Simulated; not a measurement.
# Te4Au2Cl2, r2SCAN: a self-consistent calculation at fixed positions

Program: an electronic-structure code (development build), plane waves with its own PAW datasets. The cell is a slab in vacuum. It was generated, and needn't be a real material.

## Input

Lengths are in Å, energies in eV and positions fractional. Keys for the starting density, mixing and convergence are left out.

```yaml
crystal:
  lattice:
    - [4.079414, 0.0, 0.0]
    - [1.958489, 5.758868, 0.0]
    - [0.0, 0.0, 23.95421569]
  atoms:
    - { symbol: Te, position: [0.574514, 0.817143, 0.42545867] }
    - { symbol: Te, position: [0.322243, 0.277177, 0.61207783] }
    - { symbol: Te, position: [0.329605, 0.274232, 0.4642863] }
    - { symbol: Te, position: [0.52627, 0.840427, 0.64515641] }
    - { symbol: Au, position: [0.096186, 0.811326, 0.35762099] }
    - { symbol: Au, position: [0.880957, 0.209278, 0.5408533] }
    - { symbol: Cl, position: [0.82219, 0.338722, 0.3548436] }
    - { symbol: Cl, position: [0.078372, 0.718252, 0.53801659] }
kpoints:
  mp_grid: { grid: [5, 3, 1], shift: [0.5, 0.5, 0.0] }
magnetization:
  spin_polarized: false
scf:
  occupations: { method: fermi_dirac, width: 0.1178 }
  lower_state_search: "off"
hamiltonian:
  pseudopotentials: { kind: paw }
  xc: r2scan
efield:
  axis: 3
  dipole_correction: true
  amplitude: 0.141
basis:
  ecutwfc: 500
```

## Result

- Free energy: -56473.1032 eV per cell, -7059.1379 eV per atom (its zero depends on the PAW datasets)
- Energy extrapolated to zero smearing: -56473.0127 eV per cell
- Valence electrons: 116
- k-points at the start of the run: 8
- Spin: not polarised

Electrons near each atom are the smooth valence density's integral over a sphere (radii in Å: Te 1.40, Au 1.40, Cl 1.28). The spheres may overlap, only waves up to 11 Å⁻¹ are summed, and the values aren't ionic charges.

| Atom | Electrons |
|---|---|
| Te 1 | 14.05 |
| Te 2 | 14.09 |
| Te 3 | 13.96 |
| Te 4 | 13.97 |
| Au 5 | 17.75 |
| Au 6 | 17.89 |
| Cl 7 | 6.12 |
| Cl 8 | 6.17 |

Long-wave Fourier components of the smooth valence density, as its integral over the cell times exp(-iG·r), in electrons:

| h k l | d, Å | Re | Im |
|---|---|---|---|
| 0 0 1 | 23.954 | -92.2 | -1.70 |
| 0 0 2 | 11.977 | 37.8 | 1.38 |
| 0 0 3 | 7.985 | 11.3 | 0.97 |
| 0 0 4 | 5.989 | -28.6 | -3.21 |
| 0 1 0 | 5.759 | 14.5 | -2.89 |
| 0 1 1 | 5.599 | 2.09 | 9.16 |
| 0 1 -1 | 5.599 | -22.9 | 7.62 |
| 0 1 2 | 5.190 | -19.4 | -19.5 |
| 0 1 -2 | 5.190 | 21.8 | -19.9 |
| 0 0 5 | 4.791 | 15.0 | 3.10 |
| 0 1 3 | 4.671 | 27.6 | 23.7 |
| 0 1 -3 | 4.671 | -15.0 | 28.7 |
| 0 1 4 | 4.151 | -21.7 | -17.5 |
| 0 1 -4 | 4.151 | 6.64 | -24.8 |

This state isn't known to be the ground state.
